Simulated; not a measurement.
# S8Sc4Mn2, r2SCAN: a self-consistent calculation at fixed positions

Program: an electronic-structure code (development build), plane waves with its own PAW datasets. The cell is strained, with displaced atoms. It was generated, and needn't be a real material.

## Input

Lengths are in Å, energies in eV and positions fractional. Keys for the starting density, mixing and convergence are left out.

```yaml
crystal:
  lattice:
    - [-0.003743, 5.421462, 5.447924]
    - [5.429447, 0.002664, 5.441516]
    - [5.423775, 5.409384, 0.008336]
  atoms:
    - { symbol: S, position: [0.254617, 0.261497, 0.239694] }
    - { symbol: S, position: [0.279224, 0.754623, 0.742995] }
    - { symbol: S, position: [0.266604, 0.261083, 0.735627] }
    - { symbol: S, position: [0.73767, 0.259357, 0.748261] }
    - { symbol: S, position: [0.741138, 0.267591, 0.255227] }
    - { symbol: S, position: [0.733215, 0.745096, 0.745168] }
    - { symbol: S, position: [0.284002, 0.719538, 0.242572] }
    - { symbol: S, position: [0.745982, 0.762995, 0.256639] }
    - { symbol: Sc, position: [0.51335, 0.512035, 0.469295] }
    - { symbol: Sc, position: [0.997737, 0.513473, 0.497284] }
    - { symbol: Sc, position: [0.504703, 0.504734, 0.996286] }
    - { symbol: Sc, position: [0.500818, 0.003884, 0.51285] }
    - { symbol: Mn, position: [0.151347, 0.118548, 0.100848] }
    - { symbol: Mn, position: [0.875514, 0.875582, 0.896796] }
kpoints:
  mp_grid: { grid: [3, 3, 3], shift: [0.5, 0.5, 0.5] }
magnetization:
  spin_polarized: false
scf:
  occupations: { method: fermi_dirac }
  lower_state_search: "off"
hamiltonian:
  pseudopotentials: { kind: paw }
  xc: r2scan
basis:
  ecutwfc: 500
```

## Result

- Free energy: -23634.4761 eV per cell, -1688.1769 eV per atom (its zero depends on the PAW datasets)
- Energy extrapolated to zero smearing: -23634.3065 eV per cell
- Valence electrons: 122
- k-points at the start of the run: 14
- Spin: not polarised

Electrons near each atom are the smooth valence density's integral over a sphere (radii in Å: S 1.32, Sc 1.40, Mn 1.40). The spheres may overlap, only waves up to 11 Å⁻¹ are summed, and the values aren't ionic charges.

| Atom | Electrons |
|---|---|
| S 1 | 5.33 |
| S 2 | 5.37 |
| S 3 | 5.41 |
| S 4 | 5.34 |
| S 5 | 5.37 |
| S 6 | 5.41 |
| S 7 | 5.45 |
| S 8 | 5.44 |
| Sc 9 | 9.46 |
| Sc 10 | 9.31 |
| Sc 11 | 9.47 |
| Sc 12 | 9.41 |
| Mn 13 | 14.13 |
| Mn 14 | 14.12 |

Long-wave Fourier components of the smooth valence density, as the integral over the cell of the density times exp(-iG·r), in electrons:

| h k l | d, Å | Re | Im |
|---|---|---|---|
| 1 0 0 | 6.276 | -5.09 | -0.06 |
| 1 1 1 | 6.270 | 2.52 | -1.07 |
| 0 1 0 | 6.266 | -1.09 | 1.75 |
| 0 0 1 | 6.257 | 2.65 | -0.79 |
| 1 1 0 | 5.441 | -1.56 | -1.32 |
| 0 1 1 | 5.428 | 4.07 | 2.31 |
| 1 0 1 | 5.414 | 1.63 | -1.30 |
| 1 2 1 | 3.844 | -23.0 | 4.97 |
| 2 1 1 | 3.843 | -23.2 | 4.67 |
| 1 0 -1 | 3.842 | 22.3 | -2.95 |
| 1 -1 0 | 3.837 | 23.4 | -1.63 |
| 0 1 -1 | 3.832 | 22.8 | -3.18 |
| 1 1 2 | 3.830 | -22.6 | 5.33 |
| 2 1 0 | 3.281 | -30.7 | 5.19 |

This state isn't known to be the ground state. Spin polarisation was switched off, and a magnetic state may lie much lower.
